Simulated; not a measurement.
# PbGeS4Li2, PBE0: a self-consistent calculation at fixed positions

Program: an electronic-structure code (development build), plane waves with its own PAW datasets. The cell is a crystal's, with a point defect. It was generated, and needn't be a real material.

## Input

Lengths are in Å, energies in eV and positions fractional. Keys for the starting density, mixing and convergence are left out.

```yaml
crystal:
  lattice:
    - [-3.315936, 3.292052, 3.968061]
    - [3.289655, -3.338949, 3.985387]
    - [3.198721, 3.221734, -4.007476]
  atoms:
    - { symbol: Pb, position: [0.013951, 0.989095, 0.985219] }
    - { symbol: Ge, position: [0.542587, 0.52941, 0.088653] }
    - { symbol: S, position: [0.452095, 0.475239, 0.627041] }
    - { symbol: S, position: [0.48091, 0.109753, 0.949305] }
    - { symbol: Li, position: [0.894629, 0.870562, 0.404814] }
    - { symbol: S, position: [0.134962, 0.512179, 0.980561] }
    - { symbol: Li, position: [0.740665, 0.24789, 0.486988] }
    - { symbol: S, position: [0.225845, 0.69928, 0.489172] }
kpoints:
  mp_grid: { grid: [2, 2, 3], shift: [0, 0, 0] }
magnetization:
  spin_polarized: false
scf:
  occupations: { method: fermi_dirac }
hamiltonian:
  pseudopotentials: { kind: paw }
  xc: pbe0
basis:
  ecutwfc: 420
```

## Result

The hybrid ran on the mesh above. Its free energy and density were then corrected to a 4×4×4 mesh, by adding the change that a PBE run showed between the two meshes.

- Free energy: -20222.6853 eV per cell, -2527.8357 eV per atom (its zero depends on the PAW datasets)
- Valence electrons: 58
- k-points at the start of the run: 8
- Spin: not polarised

Electrons near each atom are the smooth valence density's integral over a sphere (radii in Å: Pb 1.40, Ge 1.40, S 1.32, Li 1.40). The spheres may overlap, only waves up to 11 Å⁻¹ are summed, and the values aren't ionic charges.

| Atom | Electrons |
|---|---|
| Pb 1 | 11.81 |
| Ge 2 | 13.11 |
| S 3 | 5.30 |
| S 4 | 5.38 |
| Li 5 | 3.12 |
| S 6 | 5.34 |
| Li 7 | 2.63 |
| S 8 | 5.23 |

Long-wave Fourier components of the smooth valence density, as its integral over the cell times exp(-iG·r), in electrons:

| h k l | d, Å | Re | Im |
|---|---|---|---|
| 0 1 -1 | 5.068 | -0.86 | -6.33 |
| 1 0 -1 | 5.043 | -3.42 | -2.21 |
| 0 1 0 | 5.009 | -6.17 | 3.37 |
| 1 0 0 | 5.008 | -4.05 | -3.58 |
| 1 -1 0 | 4.680 | 16.0 | -1.92 |
| 0 0 1 | 4.514 | 16.9 | -2.08 |
| 1 1 -1 | 3.976 | 8.07 | -0.23 |
| 1 -1 1 | 3.255 | 12.9 | -6.37 |
| 1 -1 -1 | 3.243 | 13.9 | 1.84 |
| 0 2 -1 | 3.036 | 21.3 | -4.14 |
| 2 0 -1 | 3.025 | 21.2 | -7.80 |
| 1 1 -2 | 3.004 | 17.5 | 12.7 |
| 1 1 0 | 2.964 | 18.5 | 3.15 |
| 1 -2 1 | 2.775 | -0.21 | -1.61 |

This state isn't known to be the ground state.
